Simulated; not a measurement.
# Ni2Se2, PBE: a self-consistent calculation at fixed positions

Program: an electronic-structure code (development build), plane waves with its own PAW datasets. The cell is a known structure type with other elements put in, then strained and with its atoms displaced. It was generated, and needn't be a real material.

## Input

Lengths are in Å, energies in eV and positions fractional. Keys for the starting density, mixing and convergence are left out.

```yaml
crystal:
  lattice:
    - [3.633769, 0.000338, -0.00537]
    - [-1.816592, 3.177042, -0.003237]
    - [-0.008424, -0.010727, 5.775997]
  atoms:
    - { symbol: Ni, position: [0.077057, 0.059764, 0.024925] }
    - { symbol: Ni, position: [0.045211, 0.040875, 0.482139] }
    - { symbol: Se, position: [0.361426, 0.621976, 0.270771] }
    - { symbol: Se, position: [0.675358, 0.308186, 0.757467] }
kpoints:
  mp_grid: { grid: [6, 6, 3], shift: [0.5, 0.5, 0.5] }
magnetization:
  spin_polarized: false
scf:
  occupations: { method: methfessel_paxton, width: 0.1207 }
  lower_state_search: "off"
hamiltonian:
  pseudopotentials: { kind: paw }
  xc: pbe
basis:
  ecutwfc: 420
```

## Result

- Free energy: -22617.9721 eV per cell, -5654.4930 eV per atom (its zero depends on the PAW datasets)
- Energy extrapolated to zero smearing: -22617.9722 eV per cell
- Valence electrons: 68
- k-points at the start of the run: 54
- Spin: not polarised

Electrons near each atom are the smooth valence density's integral over a sphere (radii in Å: Ni 1.38, Se 1.40). The spheres may overlap, only waves up to 11 Å⁻¹ are summed, and the values aren't ionic charges.

| Atom | Electrons |
|---|---|
| Ni 1 | 17.56 |
| Ni 2 | 17.69 |
| Se 3 | 15.19 |
| Se 4 | 14.95 |

Long-wave Fourier components of the smooth valence density, as its integral over the cell times exp(-iG·r), in electrons:

| h k l | d, Å | Re | Im |
|---|---|---|---|
| 0 0 1 | 5.776 | -1.27 | -4.30 |
| 0 1 0 | 3.177 | 14.3 | -11.4 |
| 1 0 0 | 3.155 | 13.4 | -8.98 |
| 1 -1 0 | 3.154 | 19.5 | 1.01 |
| 0 0 2 | 2.888 | 4.95 | 2.60 |
| 0 1 -1 | 2.788 | -15.3 | -3.16 |
| 0 1 1 | 2.780 | 15.8 | -2.48 |
| 1 0 -1 | 2.774 | 17.9 | 0.39 |
| 1 -1 -1 | 2.769 | -17.9 | 6.99 |
| 1 -1 1 | 2.768 | 17.1 | -12.5 |
| 1 0 1 | 2.764 | -18.7 | -2.25 |
| 0 1 -2 | 2.141 | 30.3 | -1.96 |
| 1 0 -2 | 2.135 | 28.4 | -6.82 |
| 0 1 2 | 2.133 | 27.5 | -7.12 |

This state isn't known to be the ground state.
